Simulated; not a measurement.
# CoV2O6, r2SCAN: a self-consistent calculation at fixed positions

Program: an electronic-structure code (development build), plane waves with its own PAW datasets. The cell is a slab in vacuum. It was generated, and needn't be a real material.

## Input

Lengths are in Å, energies in eV and positions fractional. Keys for the starting density, mixing and convergence are left out.

```yaml
crystal:
  lattice:
    - [3.534362, 0.0, 0.0]
    - [-1.746184, 4.6675, 0.0]
    - [0.0, 0.0, 22.1325073]
  atoms:
    - { symbol: Co, position: [0.066841, 0.89747, 0.41098205] }
    - { symbol: V, position: [0.010088, 0.876641, 0.59810727] }
    - { symbol: V, position: [0.317708, 0.475572, 0.50641636] }
    - { symbol: O, position: [0.653639, 0.140106, 0.38405048] }
    - { symbol: O, position: [0.425957, 0.674774, 0.43826809] }
    - { symbol: O, position: [0.249198, 0.229602, 0.61594952] }
    - { symbol: O, position: [0.176941, 0.119022, 0.49219333] }
    - { symbol: O, position: [0.898771, 0.515717, 0.54153264] }
    - { symbol: O, position: [0.545763, 0.800495, 0.57224299] }
kpoints:
  mp_grid: { grid: [5, 4, 1], shift: [0.0, 0.5, 0.0] }
magnetization:
  spin_polarized: false
scf:
  occupations: { method: fermi_dirac }
  lower_state_search: "off"
hamiltonian:
  pseudopotentials: { kind: paw }
  xc: r2scan
efield:
  axis: 3
  dipole_correction: true
  amplitude: -0.076
basis:
  ecutwfc: 500
```

## Result

- Free energy: -14373.1097 eV per cell, -1597.0122 eV per atom (its zero depends on the PAW datasets)
- Energy extrapolated to zero smearing: -14372.9876 eV per cell
- Valence electrons: 79
- k-points at the start of the run: 10
- Spin: not polarised

Electrons near each atom are the smooth valence density's integral over a sphere (radii in Å: Co 1.39, V 1.40, O 0.95). The spheres may overlap, only waves up to 11 Å⁻¹ are summed, and the values aren't ionic charges.

| Atom | Electrons |
|---|---|
| Co 1 | 16.12 |
| V 2 | 13.49 |
| V 3 | 13.82 |
| O 4 | 5.36 |
| O 5 | 5.64 |
| O 6 | 5.61 |
| O 7 | 5.67 |
| O 8 | 5.76 |
| O 9 | 5.83 |

Long-wave Fourier components of the smooth valence density, as its integral over the cell times exp(-iG·r), in electrons:

| h k l | d, Å | Re | Im |
|---|---|---|---|
| 0 0 1 | 22.133 | -69.1 | 0.57 |
| 0 0 2 | 11.066 | 43.8 | -0.72 |
| 0 0 3 | 7.378 | -13.3 | 0.47 |
| 0 0 4 | 5.533 | -11.0 | -0.26 |
| 0 1 0 | 4.668 | 10.8 | 11.3 |
| 0 1 1 | 4.567 | -6.20 | -14.2 |
| 0 1 -1 | 4.567 | -7.48 | -6.13 |
| 0 0 5 | 4.426 | 21.8 | 0.69 |
| 0 1 2 | 4.301 | -4.50 | 13.8 |
| 0 1 -2 | 4.301 | -2.14 | -0.14 |
| 0 1 3 | 3.944 | 16.6 | -9.07 |
| 0 1 -3 | 3.944 | 13.6 | 7.10 |
| 0 0 6 | 3.689 | -18.7 | -2.06 |
| 0 1 4 | 3.568 | -25.0 | 0.76 |

This state isn't known to be the ground state.
